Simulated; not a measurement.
# C2Zn4, PBEsol: a self-consistent calculation at fixed positions

Program: an electronic-structure code (development build), plane waves with its own PAW datasets. The cell is a known structure type with other elements put in, then strained and with its atoms displaced. It was generated, and needn't be a real material.

## Input

Lengths are in Å, energies in eV and positions fractional. Keys for the starting density, mixing and convergence are left out.

```yaml
crystal:
  lattice:
    - [-2.059478, 3.359218, 3.369986]
    - [4.119129, 9.6e-05, 1.0e-05]
    - [2.059635, 3.359293, -3.369965]
  atoms:
    - { symbol: C, position: [0.307324, 0.041455, 0.207627] }
    - { symbol: C, position: [0.711827, 0.953423, 0.814707] }
    - { symbol: Zn, position: [0.292652, 0.322829, 0.592257] }
    - { symbol: Zn, position: [0.900498, 0.329928, 0.232004] }
    - { symbol: Zn, position: [0.702794, 0.6682, 0.375095] }
    - { symbol: Zn, position: [0.125351, 0.688563, 0.781816] }
kpoints:
  mp_grid: { grid: [4, 5, 4], shift: [0.0, 0.0, 0.0] }
magnetization:
  spin_polarized: false
scf:
  occupations: { method: fermi_dirac }
  lower_state_search: "off"
hamiltonian:
  pseudopotentials: { kind: paw }
  xc: pbesol
total_charge: 2
basis:
  ecutwfc: 420
```

## Result

- Free energy: -13618.6711 eV per cell, -2269.7785 eV per atom (its zero depends on the PAW datasets)
- Energy extrapolated to zero smearing: -13618.6151 eV per cell
- Valence electrons: 54
- k-points at the start of the run: 42
- Spin: not polarised

Electrons near each atom are the smooth valence density's integral over a sphere (radii in Å: C 1.06, Zn 1.40). The spheres may overlap, only waves up to 11 Å⁻¹ are summed, and the values aren't ionic charges.

| Atom | Electrons |
|---|---|
| C 1 | 2.84 |
| C 2 | 2.82 |
| Zn 3 | 11.11 |
| Zn 4 | 10.98 |
| Zn 5 | 11.02 |
| Zn 6 | 10.94 |

Long-wave Fourier components of the smooth valence density, as its integral over the cell times exp(-iG·r), in electrons:

| h k l | d, Å | Re | Im |
|---|---|---|---|
| 1 0 0 | 4.758 | 7.84 | -1.22 |
| 0 0 1 | 4.758 | -10.4 | -1.90 |
| 0 1 0 | 3.515 | -11.4 | 0.28 |
| 1 -1 -1 | 3.515 | -16.6 | 1.09 |
| 0 1 1 | 3.512 | -0.47 | 3.94 |
| 1 -1 0 | 3.512 | 1.11 | 0.11 |
| 1 0 -1 | 3.370 | -12.3 | 1.00 |
| 1 0 1 | 3.359 | 23.1 | 0.66 |
| 1 1 0 | 2.432 | -8.36 | -0.94 |
| 1 -1 -2 | 2.432 | 12.9 | 0.81 |
| 0 1 -1 | 2.432 | 11.0 | 0.16 |
| 2 -1 -1 | 2.432 | -8.20 | 0.87 |
| 1 1 1 | 2.429 | -14.3 | 3.06 |
| 0 1 2 | 2.429 | -14.6 | -3.26 |

This state isn't known to be the ground state.
